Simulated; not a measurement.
# La2Co2IC, r2SCAN: a self-consistent calculation at fixed positions

Program: an electronic-structure code (development build), plane waves with its own PAW datasets. The cell is a crystal's, with a point defect. It was generated, and needn't be a real material.

## Input

Lengths are in Å, energies in eV and positions fractional. Keys for the starting density, mixing and convergence are left out.

```yaml
crystal:
  lattice:
    - [-2.253427, 3.291065, 4.840949]
    - [4.505787, -0.00486, 0.002778]
    - [2.246324, 3.293171, -4.845635]
  atoms:
    - { symbol: La, position: [0.154242, 0.698833, 0.810134] }
    - { symbol: La, position: [0.806445, 0.306583, 0.180778] }
    - { symbol: Co, position: [0.282191, 0.999904, 0.278057] }
    - { symbol: Co, position: [0.74192, 0.982885, 0.718754] }
    - { symbol: I, position: [0.504113, 0.500019, 0.513191] }
    - { symbol: C, position: [0.01646, 0.998411, 0.016068] }
kpoints:
  mp_grid: { grid: [4, 5, 4], shift: [0.5, 0.0, 0.5] }
magnetization:
  spin_polarized: false
scf:
  occupations: { method: fermi_dirac, width: 0.0166 }
  lower_state_search: "off"
hamiltonian:
  pseudopotentials: { kind: paw }
  xc: r2scan
basis:
  ecutwfc: 500
```

## Result

- Free energy: -30572.1727 eV per cell, -5095.3621 eV per atom (its zero depends on the PAW datasets)
- Energy extrapolated to zero smearing: -30572.1696 eV per cell
- Valence electrons: 77
- k-points at the start of the run: 40
- Spin: not polarised

Electrons near each atom are the smooth valence density's integral over a sphere (radii in Å: La 1.40, Co 1.39, I 1.40, C 1.06). The spheres may overlap, only waves up to 11 Å⁻¹ are summed, and the values aren't ionic charges.

| Atom | Electrons |
|---|---|
| La 1 | 8.15 |
| La 2 | 8.11 |
| Co 3 | 17.00 |
| Co 4 | 16.82 |
| I 5 | 15.13 |
| C 6 | 3.83 |

Long-wave Fourier components of the smooth valence density, as its integral over the cell times exp(-iG·r), in electrons:

| h k l | d, Å | Re | Im |
|---|---|---|---|
| 0 0 1 | 5.449 | -10.2 | 0.96 |
| 1 0 0 | 5.442 | -7.45 | 1.18 |
| 1 0 -1 | 4.845 | 37.9 | -2.71 |
| 0 1 0 | 4.088 | 15.3 | 1.65 |
| 1 -1 -1 | 4.084 | 12.8 | -5.50 |
| 1 -1 0 | 3.722 | 2.11 | -1.88 |
| 0 1 1 | 3.715 | -2.73 | -1.78 |
| 1 0 1 | 3.292 | -2.93 | 1.35 |
| 0 1 -1 | 2.954 | 14.6 | 0.72 |
| 2 -1 -1 | 2.949 | 15.9 | 1.02 |
| 1 1 0 | 2.948 | 13.1 | 0.22 |
| 1 -1 -2 | 2.948 | 9.33 | 3.09 |
| 1 0 -2 | 2.901 | -20.5 | -1.03 |
| 2 0 -1 | 2.898 | -16.2 | -1.88 |

This state isn't known to be the ground state.
